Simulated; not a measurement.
# Cr2Cl4, PBEsol with spin-orbit coupling: a self-consistent calculation at fixed positions

Program: an electronic-structure code (development build), plane waves with its own PAW datasets. The cell is a known structure type with other elements put in, at an estimated volume. It was generated, and needn't be a real material.

## Input

Lengths are in Å, energies in eV and positions fractional. Keys for the starting density, mixing and convergence are left out.

```yaml
crystal:
  lattice:
    - [3.760413, 0.0, 0.0]
    - [0.0, 3.29653, 0.0]
    - [0.0, 0.0, 10.856836]
  atoms:
    - { symbol: Cr, position: [0.0, 0.5, 0.0], spin: 3, spin_axis: [0.97379, -0.17475, 0.1456] }
    - { symbol: Cr, position: [0.5, 0.0, 0.5], spin: 3, spin_axis: [-0.63933, 0.63335, 0.43604] }
    - { symbol: Cl, position: [0.173, 0.0, 0.132] }
    - { symbol: Cl, position: [0.327, 0.5, 0.632] }
    - { symbol: Cl, position: [0.673, 0.5, 0.368] }
    - { symbol: Cl, position: [0.827, 0.0, 0.868] }
kpoints:
  mp_grid: { grid: [5, 6, 2], shift: [0.5, 0.0, 0.0] }
magnetization:
  noncollinear: true
  spin_orbit: true
scf:
  occupations: { method: gaussian, width: 0.1711 }
hamiltonian:
  pseudopotentials: { kind: paw_fr }
  xc: pbesol
total_charge: 2
basis:
  ecutwfc: 420
```

## Result

- Free energy: -10956.4118 eV per cell, -1826.0686 eV per atom (its zero depends on the PAW datasets)
- Energy extrapolated to zero smearing: -10956.3765 eV per cell
- Valence electrons: 54
- k-points at the start of the run: 32
- Spin: spinor wavefunctions
- Total spin moment of the cell: about (0.2, 6.0, 0.4) μB

Electrons near each atom are the smooth valence density's integral over a sphere (radii in Å: Cr 1.40, Cl 1.28). The spheres may overlap, only waves up to 11 Å⁻¹ are summed, and the values aren't ionic charges. The spin moments are the program's own, under a smooth weight round each atom that overlaps its neighbours', so an atom can show some of a neighbour's spin and they needn't add up to the total.

| Atom | Electrons | Spin moment (x, y, z), μB |
|---|---|---|
| Cr 1 | 13.11 | 0.37, 2.72, 0.15 |
| Cr 2 | 13.11 | -0.18, 2.73, 0.20 |
| Cl 3 | 6.10 | 0.00, -0.02, 0.00 |
| Cl 4 | 6.10 | 0.00, -0.02, 0.00 |
| Cl 5 | 6.10 | 0.00, -0.02, 0.00 |
| Cl 6 | 6.10 | 0.00, -0.02, 0.00 |

Long-wave Fourier components of the smooth valence density, as its integral over the cell times exp(-iG·r), in electrons:

| h k l | d, Å | Re | Im |
|---|---|---|---|
| 0 0 2 | 5.428 | 21.8 | 0.00 |
| 1 0 1 | 3.553 | 25.7 | 0.00 |
| 1 0 -1 | 3.553 | 25.7 | 0.00 |
| 0 1 1 | 3.154 | -8.86 | 0.00 |
| 0 1 -1 | 3.154 | -8.86 | 0.00 |
| 1 0 2 | 3.091 | -12.6 | 0.00 |
| 1 0 -2 | 3.091 | 12.6 | 0.00 |
| 0 0 4 | 2.714 | 5.74 | 0.00 |
| 1 0 3 | 2.608 | 12.9 | 0.00 |
| 1 0 -3 | 2.608 | 12.9 | 0.00 |
| 1 1 0 | 2.479 | -11.5 | 0.00 |
| 1 -1 0 | 2.479 | -11.5 | 0.00 |
| 0 1 3 | 2.437 | -23.2 | 0.00 |
| 0 1 -3 | 2.437 | -23.2 | 0.00 |

This state isn't known to be the ground state.
